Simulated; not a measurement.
# Ba2Ag2Tl2, a composed functional: a self-consistent calculation at fixed positions

Program: an electronic-structure code (development build), plane waves with its own PAW datasets. The cell is a known structure type with other elements put in, at an estimated volume. It was generated, and needn't be a real material.

## Input

Lengths are in Å, energies in eV and positions fractional. Keys for the starting density, mixing and convergence are left out.

```yaml
crystal:
  lattice:
    - [4.879387, 0.0, 0.0]
    - [-2.439694, 4.225676, 0.0]
    - [0.0, 0.0, 9.008943]
  atoms:
    - { symbol: Ba, position: [0.0, 0.0, 0.0] }
    - { symbol: Ba, position: [0.0, 0.0, 0.5] }
    - { symbol: Ag, position: [0.3333, 0.6667, 0.25] }
    - { symbol: Ag, position: [0.6666, 0.3333, 0.75] }
    - { symbol: Tl, position: [0.3333, 0.6667, 0.75] }
    - { symbol: Tl, position: [0.6666, 0.3333, 0.25] }
kpoints:
  mp_grid: { grid: [4, 4, 2], shift: [0.0, 0.0, 0.5] }
magnetization:
  spin_polarized: false
scf:
  occupations: { method: fermi_dirac }
  lower_state_search: "off"
hamiltonian:
  pseudopotentials: { kind: paw }
  xc: { exchange: r2scan, correlation: pbe }
basis:
  ecutwfc: 500
```

## Result

- Free energy: -50050.0606 eV per cell, -8341.6768 eV per atom (its zero depends on the PAW datasets)
- Energy extrapolated to zero smearing: -50049.9589 eV per cell
- Valence electrons: 84
- k-points at the start of the run: 7
- Spin: not polarised

Electrons near each atom are the smooth valence density's integral over a sphere (radii in Å: Ba 1.40, Ag 1.40, Tl 1.40). The spheres may overlap, only waves up to 11 Å⁻¹ are summed, and the values aren't ionic charges.

| Atom | Electrons |
|---|---|
| Ba 1 | 7.36 |
| Ba 2 | 7.36 |
| Ag 3 | 18.10 |
| Ag 4 | 18.10 |
| Tl 5 | 11.40 |
| Tl 6 | 11.40 |

Long-wave Fourier components of the smooth valence density, as its integral over the cell times exp(-iG·r), in electrons:

| h k l | d, Å | Re | Im |
|---|---|---|---|
| 0 0 2 | 4.505 | -39.0 | 0.00 |
| 0 1 0 | 4.226 | -13.6 | 0.00 |
| 1 0 0 | 4.226 | -13.6 | -0.01 |
| 1 -1 0 | 4.226 | -13.6 | -0.01 |
| 0 1 1 | 3.826 | 10.4 | 0.00 |
| 0 1 -1 | 3.826 | -10.4 | 0.00 |
| 1 0 1 | 3.826 | -10.4 | 0.00 |
| 1 0 -1 | 3.826 | 10.4 | 0.00 |
| 1 -1 1 | 3.826 | 10.4 | 0.00 |
| 1 -1 -1 | 3.826 | -10.4 | 0.00 |
| 0 1 2 | 3.082 | 27.1 | 0.00 |
| 0 1 -2 | 3.082 | 27.1 | 0.00 |
| 1 0 2 | 3.082 | 27.1 | 0.01 |
| 1 0 -2 | 3.082 | 27.1 | 0.01 |

This state isn't known to be the ground state.
